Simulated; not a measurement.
# Zr4As8, PBE: a self-consistent calculation at fixed positions

Program: an electronic-structure code (development build), plane waves with its own PAW datasets. The cell is strained, with displaced atoms. It was generated, and needn't be a real material.

## Input

Lengths are in Å, energies in eV and positions fractional. Keys for the starting density, mixing and convergence are left out.

```yaml
crystal:
  lattice:
    - [6.927457, 0.173235, -0.152043]
    - [0.229936, 9.312329, -0.025134]
    - [-0.082471, -0.010271, 3.752788]
  atoms:
    - { symbol: Zr, position: [0.231768, 0.854588, 0.34221] }
    - { symbol: Zr, position: [0.786411, 0.163255, 0.759146] }
    - { symbol: Zr, position: [0.736967, 0.641052, 0.216793] }
    - { symbol: Zr, position: [0.292518, 0.347059, 0.796793] }
    - { symbol: As, position: [0.067087, 0.169103, 0.233801] }
    - { symbol: As, position: [0.949828, 0.875101, 0.770316] }
    - { symbol: As, position: [0.605651, 0.356404, 0.311392] }
    - { symbol: As, position: [0.429394, 0.641873, 0.757838] }
    - { symbol: As, position: [0.13699, 0.560765, 0.245964] }
    - { symbol: As, position: [0.88953, 0.455547, 0.859577] }
    - { symbol: As, position: [0.608179, 0.957134, 0.238438] }
    - { symbol: As, position: [0.361366, 0.051568, 0.760948] }
kpoints:
  mp_grid: { grid: [3, 2, 5], shift: [0.5, 0.5, 0.0] }
magnetization:
  spin_polarized: false
scf:
  occupations: { method: fermi_dirac }
  lower_state_search: "off"
hamiltonian:
  pseudopotentials: { kind: paw }
  xc: pbe
basis:
  ecutwfc: 420
```

## Result

- Free energy: -55592.1827 eV per cell, -4632.6819 eV per atom (its zero depends on the PAW datasets)
- Energy extrapolated to zero smearing: -55592.1329 eV per cell
- Valence electrons: 168
- k-points at the start of the run: 15
- Spin: not polarised

Electrons near each atom are the smooth valence density's integral over a sphere (radii in Å: Zr 1.40, As 1.40). The spheres may overlap, only waves up to 11 Å⁻¹ are summed, and the values aren't ionic charges.

| Atom | Electrons |
|---|---|
| Zr 1 | 10.11 |
| Zr 2 | 10.04 |
| Zr 3 | 10.08 |
| Zr 4 | 9.94 |
| As 5 | 14.15 |
| As 6 | 14.11 |
| As 7 | 14.17 |
| As 8 | 14.12 |
| As 9 | 14.15 |
| As 10 | 14.31 |
| As 11 | 14.04 |
| As 12 | 14.17 |

Long-wave Fourier components of the smooth valence density, as its integral over the cell times exp(-iG·r), in electrons:

| h k l | d, Å | Re | Im |
|---|---|---|---|
| 0 1 0 | 9.304 | -1.27 | -3.02 |
| 1 0 0 | 6.916 | 2.32 | -2.14 |
| 1 1 0 | 5.687 | 1.22 | -5.25 |
| 1 -1 0 | 5.423 | -7.47 | -1.42 |
| 0 2 0 | 4.652 | 17.2 | -0.94 |
| 1 2 0 | 3.952 | -12.4 | 1.35 |
| 1 -2 0 | 3.774 | 8.50 | -0.29 |
| 0 0 1 | 3.750 | 8.07 | -0.77 |
| 0 1 -1 | 3.483 | -5.87 | -6.23 |
| 0 1 1 | 3.474 | -6.01 | 2.20 |
| 2 0 0 | 3.458 | 1.13 | 0.01 |
| 1 0 -1 | 3.359 | 3.23 | 5.83 |
| 2 1 0 | 3.295 | -1.70 | 3.57 |
| 1 0 1 | 3.238 | 13.3 | 3.87 |

This state isn't known to be the ground state.
